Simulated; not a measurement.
# LiCoO2, r2SCAN0: a self-consistent calculation at fixed positions

Program: an electronic-structure code (development build), plane waves with its own PAW datasets. The cell matches entry 4505482 of the Crystallography Open Database, at 0.997 times its volume per atom.

## Input

Lengths are in Å, energies in eV and positions fractional. Keys for the starting density, mixing and convergence are left out.

```yaml
crystal:
  lattice:
    - [1.40608, 2.435401, 0.0]
    - [-1.40608, 2.435401, 0.0]
    - [0.0, -1.6236, 4.679145]
  atoms:
    - { symbol: Li, position: [0.0, 0.0, 0.0] }
    - { symbol: Co, position: [0.5, 0.5, 0.5], spin: 3.0 }
    - { symbol: O, position: [0.2397, 0.2397, 0.7191] }
    - { symbol: O, position: [0.7603, 0.7603, 0.2809] }
kpoints:
  mp_grid: { grid: [5, 5, 2], shift: [0, 0, 0] }
magnetization:
  spin_polarized: true
scf:
  occupations: { method: fermi_dirac }
hamiltonian:
  pseudopotentials: { kind: paw }
  xc: r2scan0
basis:
  ecutwfc: 500
```

## Result

The hybrid ran on the mesh above. Its free energy and density were then corrected to a 7×7×4 mesh, by adding the change that an r2SCAN run showed between the two meshes.

- Free energy: -6472.5467 eV per cell, -1618.1367 eV per atom (its zero depends on the PAW datasets)
- Valence electrons: 32
- Spin: collinear, with every site's spin moment under 0.01 μB

Electrons near each atom are the smooth valence density's integral over a sphere (radii in Å: Li 1.40, Co 1.39, O 0.95). The spheres may overlap, only waves up to 11 Å⁻¹ are summed, and the values aren't ionic charges.

| Atom | Electrons |
|---|---|
| Li 1 | 3.42 |
| Co 2 | 17.82 |
| O 3 | 5.82 |
| O 4 | 5.82 |

Long-wave Fourier components of the smooth valence density, as its integral over the cell times exp(-iG·r), in electrons:

| h k l | d, Å | Re | Im |
|---|---|---|---|
| 0 0 1 | 4.679 | -14.4 | 0.00 |
| 0 1 0 | 2.400 | -8.81 | 0.00 |
| 1 0 0 | 2.400 | -8.80 | 0.00 |
| 1 1 -1 | 2.400 | -8.81 | 0.00 |
| 0 0 2 | 2.340 | 5.57 | 0.00 |
| 0 1 -1 | 2.301 | 5.06 | 0.00 |
| 1 0 -1 | 2.301 | 5.05 | 0.00 |
| 1 1 0 | 2.301 | 5.06 | 0.00 |
| 0 1 1 | 2.001 | 16.9 | 0.00 |
| 1 0 1 | 2.001 | 16.9 | 0.00 |
| 1 1 -2 | 2.001 | 16.9 | 0.00 |
| 1 1 1 | 1.840 | -5.76 | 0.00 |
| 0 1 -2 | 1.840 | -5.76 | 0.00 |
| 1 0 -2 | 1.840 | -5.76 | 0.00 |

This state isn't known to be the ground state. A hybrid can settle in a wrong state on a partly filled d or f shell, so these values are doubtful.
